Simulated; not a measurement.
# NbO3Sr, LDA +U with spin-orbit coupling: a self-consistent calculation at fixed positions

Program: an electronic-structure code (development build), plane waves with its own PAW datasets. The cell is a known structure type with other elements put in, at an estimated volume. It was generated, and needn't be a real material.

## Input

Lengths are in Å, energies in eV and positions fractional. Keys for the starting density, mixing and convergence are left out.

```yaml
crystal:
  lattice:
    - [4.01768612, 0.0, 0.0]
    - [0.0, 4.01768612, 0.0]
    - [0.0, 0.0, 4.01768612]
  atoms:
    - { symbol: Nb, position: [0.0, 0.0, 0.0] }
    - { symbol: O, position: [0.5, 0.0, 0.0] }
    - { symbol: O, position: [0.0, 0.5, 0.0] }
    - { symbol: O, position: [0.0, 0.0, 0.5] }
    - { symbol: Sr, position: [0.5, 0.5, 0.5] }
kpoints:
  mp_grid: { grid: [5, 5, 5], shift: [0.5, 0.5, 0.5] }
magnetization:
  noncollinear: true
  spin_orbit: true
scf:
  occupations: { method: fermi_dirac, width: 0.0277 }
hamiltonian:
  pseudopotentials: { kind: paw_fr }
  xc: lda
  hubbard:
    projectors: all-electron-ortho-atomic
    sites: [{ species: Nb, l: d, u_eff: 3.09 }]
    double_counting: amf
basis:
  ecutwfc: 420
```

## Result

- Free energy: -9561.6682 eV per cell, -1912.3336 eV per atom (its zero depends on the PAW datasets)
- Energy extrapolated to zero smearing: -9561.6663 eV per cell
- Valence electrons: 41
- k-points at the start of the run: 10
- Spin: spinor wavefunctions, with every site's spin moment under 0.01 μB

Electrons near each atom are the smooth valence density's integral over a sphere (radii in Å: Nb 1.40, O 0.95, Sr 1.40). The spheres may overlap, only waves up to 11 Å⁻¹ are summed, and the values aren't ionic charges.

| Atom | Electrons |
|---|---|
| Nb 1 | 12.15 |
| O 2 | 5.73 |
| O 3 | 5.73 |
| O 4 | 5.73 |
| Sr 5 | 8.03 |

Eigenvalues of the Hubbard occupation matrices (spin and orbital together):

- Nb 1 4d: 0.32 0.32 0.32 0.32 0.37 0.37 0.40 0.40 0.40 0.40

Long-wave Fourier components of the smooth valence density, as its integral over the cell times exp(-iG·r), in electrons:

| h k l | d, Å | Re | Im |
|---|---|---|---|
| 0 0 1 | 4.018 | 7.70 | 0.00 |
| 0 1 0 | 4.018 | 7.70 | 0.00 |
| 1 0 0 | 4.018 | 7.70 | 0.00 |
| 0 1 1 | 2.841 | 6.30 | 0.00 |
| 0 1 -1 | 2.841 | 6.30 | 0.00 |
| 1 0 1 | 2.841 | 6.30 | 0.00 |
| 1 0 -1 | 2.841 | 6.30 | 0.00 |
| 1 1 0 | 2.841 | 6.30 | 0.00 |
| 1 -1 0 | 2.841 | 6.30 | 0.00 |
| 1 1 1 | 2.320 | -9.21 | 0.00 |
| 1 1 -1 | 2.320 | -9.21 | 0.00 |
| 1 -1 1 | 2.320 | -9.21 | 0.00 |
| 1 -1 -1 | 2.320 | -9.21 | 0.00 |
| 0 0 2 | 2.009 | 15.1 | 0.00 |

This state isn't known to be the ground state.
